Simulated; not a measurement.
# Al4I2La4Br, r2SCAN: a self-consistent calculation at fixed positions

Program: an electronic-structure code (development build), plane waves with its own PAW datasets. The cell is a crystal's, with a point defect. It was generated, and needn't be a real material.

## Input

Lengths are in Å, energies in eV and positions fractional. Keys for the starting density, mixing and convergence are left out.

```yaml
crystal:
  lattice:
    - [4.586655, -0.119792, 0.005326]
    - [-2.397071, 3.949367, -0.024287]
    - [0.021446, -0.100551, 18.258483]
  atoms:
    - { symbol: Al, position: [0.648622, 0.344596, 0.007103] }
    - { symbol: Al, position: [0.361309, 0.723727, 0.510789] }
    - { symbol: Al, position: [0.620126, 0.335676, 0.501687] }
    - { symbol: Al, position: [0.32481, 0.690905, 0.990035] }
    - { symbol: I, position: [0.354148, 0.662812, 0.241874] }
    - { symbol: I, position: [0.669472, 0.38107, 0.747543] }
    - { symbol: La, position: [0.983602, 0.959755, 0.116003] }
    - { symbol: La, position: [0.029931, 0.026996, 0.633979] }
    - { symbol: La, position: [0.05744, 0.01732, 0.377296] }
    - { symbol: La, position: [0.006407, 0.986663, 0.882459] }
    - { symbol: Br, position: [0.57534, 0.282825, 0.282635] }
kpoints:
  mp_grid: { grid: [5, 5, 1], shift: [0.5, 0.5, 0.5] }
magnetization:
  spin_polarized: false
scf:
  occupations: { method: fermi_dirac }
  lower_state_search: "off"
hamiltonian:
  pseudopotentials: { kind: paw }
  xc: r2scan
basis:
  ecutwfc: 500
```

## Result

- Free energy: -45074.6971 eV per cell, -4097.6997 eV per atom (its zero depends on the PAW datasets)
- Energy extrapolated to zero smearing: -45074.6049 eV per cell
- Valence electrons: 97
- k-points at the start of the run: 13
- Spin: not polarised

Electrons near each atom are the smooth valence density's integral over a sphere (radii in Å: Al 1.40, I 1.40, La 1.40, Br 1.40). The spheres may overlap, only waves up to 11 Å⁻¹ are summed, and the values aren't ionic charges.

| Atom | Electrons |
|---|---|
| Al 1 | 2.12 |
| Al 2 | 2.05 |
| Al 3 | 2.09 |
| Al 4 | 2.10 |
| I 5 | 15.34 |
| I 6 | 15.16 |
| La 7 | 8.14 |
| La 8 | 8.14 |
| La 9 | 8.20 |
| La 10 | 8.14 |
| Br 11 | 6.52 |

Long-wave Fourier components of the smooth valence density, as its integral over the cell times exp(-iG·r), in electrons:

| h k l | d, Å | Re | Im |
|---|---|---|---|
| 0 0 1 | 18.258 | 0.29 | -5.82 |
| 0 0 2 | 9.129 | -25.9 | 0.16 |
| 0 0 3 | 6.086 | 4.31 | 3.75 |
| 0 0 4 | 4.564 | 9.00 | 1.32 |
| 1 -1 0 | 4.041 | 12.4 | -8.46 |
| 1 -1 1 | 3.952 | 18.7 | 4.53 |
| 1 -1 -1 | 3.939 | -17.7 | -1.35 |
| 0 1 0 | 3.885 | 4.30 | -1.30 |
| 1 0 0 | 3.859 | 2.21 | -0.14 |
| 0 1 -1 | 3.809 | -15.0 | 5.35 |
| 0 1 1 | 3.792 | 15.3 | 2.49 |
| 1 0 -1 | 3.778 | 19.8 | -4.07 |
| 1 0 1 | 3.772 | -16.4 | 6.69 |
| 1 -1 2 | 3.705 | 10.1 | 3.33 |

This state isn't known to be the ground state.
